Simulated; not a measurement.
# H2Mn2O8, PBEsol +U: a self-consistent calculation at fixed positions

Program: an electronic-structure code (development build), plane waves with its own PAW datasets. The cell is a known structure type with other elements put in, then strained and with its atoms displaced. It was generated, and needn't be a real material.

## Input

Lengths are in Å, energies in eV and positions fractional. Keys for the starting density, mixing and convergence are left out.

```yaml
crystal:
  lattice:
    - [4.683173, -0.001044, 0.020867]
    - [-0.001225, 5.39928, -0.019333]
    - [-0.216692, -0.017366, 4.937429]
  atoms:
    - { symbol: H, position: [0.061364, 0.163689, 0.231766] }
    - { symbol: H, position: [0.957981, 0.814167, 0.749469] }
    - { symbol: Mn, position: [0.451975, 0.654, 0.24748] }
    - { symbol: Mn, position: [0.48655, 0.279694, 0.763272] }
    - { symbol: O, position: [0.220283, 0.115421, 0.906694] }
    - { symbol: O, position: [0.818029, 0.109188, 0.530898] }
    - { symbol: O, position: [0.802474, 0.897524, 0.080114] }
    - { symbol: O, position: [0.213912, 0.885997, 0.425392] }
    - { symbol: O, position: [0.263691, 0.409909, 0.374443] }
    - { symbol: O, position: [0.73788, 0.362072, 0.146603] }
    - { symbol: O, position: [0.768435, 0.615411, 0.606243] }
    - { symbol: O, position: [0.26806, 0.648787, 0.894492] }
kpoints:
  mp_grid: { grid: [4, 4, 4], shift: [0.5, 0.5, 0.5] }
magnetization:
  spin_polarized: true
scf:
  occupations: { method: fermi_dirac }
hamiltonian:
  pseudopotentials: { kind: paw }
  xc: pbesol
  hubbard:
    projectors: all-electron-ortho-atomic
    sites: [{ species: Mn, l: d, u: 2.14, j: 0.8 }]
basis:
  ecutwfc: 420
```

## Result

- Free energy: -12231.5950 eV per cell, -1019.2996 eV per atom (its zero depends on the PAW datasets)
- Energy extrapolated to zero smearing: -12231.5103 eV per cell
- Valence electrons: 80
- k-points at the start of the run: 32
- Spin: collinear
- Total spin moment of the cell: about 0.0 μB

Electrons near each atom are the smooth valence density's integral over a sphere (radii in Å: H 0.66, Mn 1.40, O 0.95). The spheres may overlap, only waves up to 11 Å⁻¹ are summed, and the values aren't ionic charges. The spin moments are the program's own, from other spheres that don't overlap.

| Atom | Electrons | Spin moment, μB |
|---|---|---|
| H 1 | 0.32 | -0.07 |
| H 2 | 0.37 | -0.04 |
| Mn 3 | 15.22 | -2.31 |
| Mn 4 | 14.57 | -2.72 |
| O 5 | 5.46 | 0.42 |
| O 6 | 5.21 | 1.11 |
| O 7 | 5.20 | 1.09 |
| O 8 | 5.32 | 0.75 |
| O 9 | 5.52 | 0.29 |
| O 10 | 5.30 | 0.80 |
| O 11 | 5.29 | 0.65 |
| O 12 | 5.37 | 0.54 |

Long-wave Fourier components of the smooth valence density, as its integral over the cell times exp(-iG·r), in electrons:

| h k l | d, Å | Re | Im |
|---|---|---|---|
| 0 1 0 | 5.399 | -7.82 | -1.26 |
| 0 0 1 | 4.938 | -0.05 | -2.48 |
| 1 0 0 | 4.680 | -17.6 | -5.44 |
| 0 1 -1 | 3.657 | -14.5 | -5.55 |
| 0 1 1 | 3.631 | 16.1 | 4.14 |
| 1 -1 0 | 3.538 | 9.94 | -0.30 |
| 1 1 0 | 3.535 | 16.3 | 4.54 |
| 1 0 -1 | 3.466 | -2.09 | -1.32 |
| 1 0 1 | 3.332 | -3.05 | -1.55 |
| 1 1 -1 | 2.922 | 12.6 | 10.6 |
| 1 -1 -1 | 2.911 | -19.1 | -1.25 |
| 1 -1 1 | 2.842 | 20.8 | 0.10 |
| 1 1 1 | 2.829 | -13.6 | -7.91 |
| 0 2 0 | 2.700 | -9.41 | -5.80 |

This state isn't known to be the ground state.
